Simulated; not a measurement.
# Sn2Au2, a composed functional: a self-consistent calculation at fixed positions

Program: an electronic-structure code (development build), plane waves with its own PAW datasets. The cell is a known structure type with other elements put in, at an estimated volume. It was generated, and needn't be a real material.

## Input

Lengths are in Å, energies in eV and positions fractional. Keys for the starting density, mixing and convergence are left out.

```yaml
crystal:
  lattice:
    - [0.0, 4.083052, 0.0]
    - [4.083052, 0.0, 0.0]
    - [2.041526, 2.041526, -5.070351]
  atoms:
    - { symbol: Sn, position: [0.0, 0.0, 0.0] }
    - { symbol: Sn, position: [0.75, 0.25, 0.5] }
    - { symbol: Au, position: [0.5, 0.5, 0.0] }
    - { symbol: Au, position: [0.25, 0.75, 0.5] }
kpoints:
  mp_grid: { grid: [3, 3, 3], shift: [0, 0, 0] }
magnetization:
  spin_polarized: false
scf:
  occupations: { method: fermi_dirac, width: 0.0277 }
hamiltonian:
  pseudopotentials: { kind: paw }
  xc:
    exchange: pbe
    correlation: pbe
    exx: { coeff: 0.154, omega: 0.323 }
basis:
  ecutwfc: 420
```

## Result

The hybrid ran on the mesh above. Its free energy and density were then corrected to a 5×5×4 mesh, by adding the change that a PBE run showed between the two meshes.

- Free energy: -38355.4584 eV per cell, -9588.8646 eV per atom (its zero depends on the PAW datasets)
- Valence electrons: 66
- k-points at the start of the run: 6
- Spin: not polarised

Electrons near each atom are the smooth valence density's integral over a sphere (radii in Å: Sn 1.40, Au 1.40). The spheres may overlap, only waves up to 11 Å⁻¹ are summed, and the values aren't ionic charges.

| Atom | Electrons |
|---|---|
| Sn 1 | 12.18 |
| Sn 2 | 12.18 |
| Au 3 | 17.85 |
| Au 4 | 17.85 |

Long-wave Fourier components of the smooth valence density, as its integral over the cell times exp(-iG·r), in electrons:

| h k l | d, Å | Re | Im |
|---|---|---|---|
| 0 1 0 | 3.788 | -4.27 | 4.27 |
| 0 1 1 | 3.788 | -4.27 | -4.27 |
| 1 0 0 | 3.788 | -4.27 | -4.27 |
| 1 0 1 | 3.788 | -4.27 | 4.27 |
| 0 1 2 | 2.604 | -3.06 | 3.06 |
| 0 1 -1 | 2.604 | -3.07 | -3.07 |
| 1 0 2 | 2.604 | -3.06 | -3.06 |
| 1 0 -1 | 2.604 | -3.07 | 3.07 |
| 0 0 2 | 2.535 | 33.7 | 0.00 |
| 1 1 0 | 2.509 | 33.2 | 0.00 |
| 1 1 2 | 2.509 | 33.2 | 0.00 |
| 1 -1 1 | 2.509 | 33.2 | 0.00 |
| 1 -1 -1 | 2.509 | 33.2 | 0.00 |
| 0 2 1 | 2.042 | 25.3 | 0.00 |

This state isn't known to be the ground state.
